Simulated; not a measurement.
# F6K2Pd, a composed functional: a self-consistent calculation at fixed positions

Program: an electronic-structure code (development build), plane waves with its own PAW datasets. The cell is a known structure type with other elements put in, at an estimated volume. It was generated, and needn't be a real material.

## Input

Lengths are in Å, energies in eV and positions fractional. Keys for the starting density, mixing and convergence are left out.

```yaml
crystal:
  lattice:
    - [5.750962, 0.0, 0.0]
    - [-2.875481, 4.980482, 0.0]
    - [0.0, 0.0, 4.620202]
  atoms:
    - { symbol: F, position: [0.1626, 0.8374, 0.226] }
    - { symbol: F, position: [0.1626, 0.3252, 0.226] }
    - { symbol: F, position: [0.6748, 0.8374, 0.226] }
    - { symbol: F, position: [0.8374, 0.1626, 0.774] }
    - { symbol: F, position: [0.3252, 0.1626, 0.774] }
    - { symbol: F, position: [0.8374, 0.6748, 0.774] }
    - { symbol: K, position: [0.3333, 0.6667, 0.7088] }
    - { symbol: K, position: [0.6667, 0.3333, 0.2912] }
    - { symbol: Pd, position: [0.0, 0.0, 0.0] }
kpoints:
  mp_grid: { grid: [4, 4, 4], shift: [0.0, 0.0, 0.0] }
magnetization:
  spin_polarized: false
scf:
  occupations: { method: gaussian, width: 0.1871 }
  lower_state_search: "off"
hamiltonian:
  pseudopotentials: { kind: paw }
  xc: { exchange: { slater: 0.3, pbe: 0.7 }, correlation: lyp }
basis:
  ecutwfc: 420
```

## Result

- Free energy: -14772.6441 eV per cell, -1641.4049 eV per atom (its zero depends on the PAW datasets)
- Energy extrapolated to zero smearing: -14772.6441 eV per cell
- Valence electrons: 78
- k-points at the start of the run: 24
- Spin: not polarised

Electrons near each atom are the smooth valence density's integral over a sphere (radii in Å: F 0.96, K 1.40, Pd 1.40). The spheres may overlap, only waves up to 11 Å⁻¹ are summed, and the values aren't ionic charges.

| Atom | Electrons |
|---|---|
| F 1 | 6.66 |
| F 2 | 6.66 |
| F 3 | 6.66 |
| F 4 | 6.66 |
| F 5 | 6.66 |
| F 6 | 6.66 |
| K 7 | 7.81 |
| K 8 | 7.81 |
| Pd 9 | 18.05 |

Long-wave Fourier components of the smooth valence density, as its integral over the cell times exp(-iG·r), in electrons:

| h k l | d, Å | Re | Im |
|---|---|---|---|
| 0 1 0 | 4.981 | 15.4 | 0.00 |
| 1 0 0 | 4.981 | 15.4 | 0.00 |
| 1 -1 0 | 4.981 | 15.4 | 0.00 |
| 0 0 1 | 4.620 | 16.6 | 0.00 |
| 1 0 1 | 3.387 | 14.7 | 0.00 |
| 1 0 -1 | 3.387 | 14.6 | 0.00 |
| 0 1 1 | 3.387 | 14.6 | 0.00 |
| 0 1 -1 | 3.387 | 14.7 | 0.00 |
| 1 -1 1 | 3.387 | 14.6 | 0.00 |
| 1 -1 -1 | 3.387 | 14.7 | 0.00 |
| 1 1 0 | 2.876 | 9.98 | 0.00 |
| 2 -1 0 | 2.876 | 9.98 | 0.00 |
| 1 -2 0 | 2.876 | 9.98 | 0.00 |
| 0 2 0 | 2.490 | -8.99 | 0.00 |

This state isn't known to be the ground state.
